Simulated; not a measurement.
# LuS2Cs, r2SCAN: a self-consistent calculation at fixed positions

Program: an electronic-structure code (development build), plane waves with its own PAW datasets. The cell is a known structure type with other elements put in, at an estimated volume, with no exact symmetry. It was generated, and needn't be a real material.

## Input

Lengths are in Å, energies in eV and positions fractional. Keys for the starting density, mixing and convergence are left out.

```yaml
crystal:
  lattice:
    - [2.01092363, 3.55731803, 0.03472342]
    - [-1.99125545, 3.54596217, -0.02324622]
    - [0.10401882, -2.35512027, 7.64508322]
  atoms:
    - { symbol: Lu, position: [0.511263, 0.467108, 0.505671] }
    - { symbol: S, position: [0.171115, 0.257818, 0.701446] }
    - { symbol: S, position: [0.74947, 0.752473, 0.303755] }
    - { symbol: Cs, position: [0.960845, 0.014437, 0.999358] }
kpoints:
  mp_grid: { grid: [5, 5, 3], shift: [0.0, 0.0, 0.0] }
magnetization:
  spin_polarized: false
scf:
  occupations: { method: fermi_dirac }
  lower_state_search: "off"
hamiltonian:
  pseudopotentials: { kind: paw }
  xc: r2scan
basis:
  ecutwfc: 500
```

## Result

- Free energy: -22249.2272 eV per cell, -5562.3068 eV per atom (its zero depends on the PAW datasets)
- Energy extrapolated to zero smearing: -22249.2272 eV per cell
- Valence electrons: 46
- k-points at the start of the run: 38
- Spin: not polarised

Electrons near each atom are the smooth valence density's integral over a sphere (radii in Å: Lu 1.40, S 1.32, Cs 1.40). The spheres may overlap, only waves up to 11 Å⁻¹ are summed, and the values aren't ionic charges.

| Atom | Electrons |
|---|---|
| Lu 1 | 22.72 |
| S 2 | 5.43 |
| S 3 | 5.40 |
| Cs 4 | 6.74 |

Long-wave Fourier components of the smooth valence density, as its integral over the cell times exp(-iG·r), in electrons:

| h k l | d, Å | Re | Im |
|---|---|---|---|
| 0 0 1 | 7.646 | -19.2 | 0.90 |
| 0 0 2 | 3.823 | 17.6 | -1.14 |
| 1 1 -1 | 3.508 | -13.8 | -2.42 |
| 1 0 0 | 3.468 | -13.0 | 2.67 |
| 0 1 0 | 3.426 | -14.3 | -4.12 |
| 1 1 0 | 3.396 | 15.6 | 1.67 |
| 0 1 -1 | 3.350 | 15.2 | 4.13 |
| 1 0 -1 | 3.318 | 15.5 | -1.47 |
| 1 0 1 | 3.020 | 24.5 | 0.01 |
| 1 1 -2 | 3.015 | 24.7 | 5.23 |
| 0 1 1 | 2.943 | 24.6 | 2.38 |
| 1 1 1 | 2.813 | -11.4 | -0.73 |
| 0 1 -2 | 2.804 | -10.4 | -4.80 |
| 1 0 -2 | 2.745 | -12.2 | 1.10 |

This state isn't known to be the ground state.
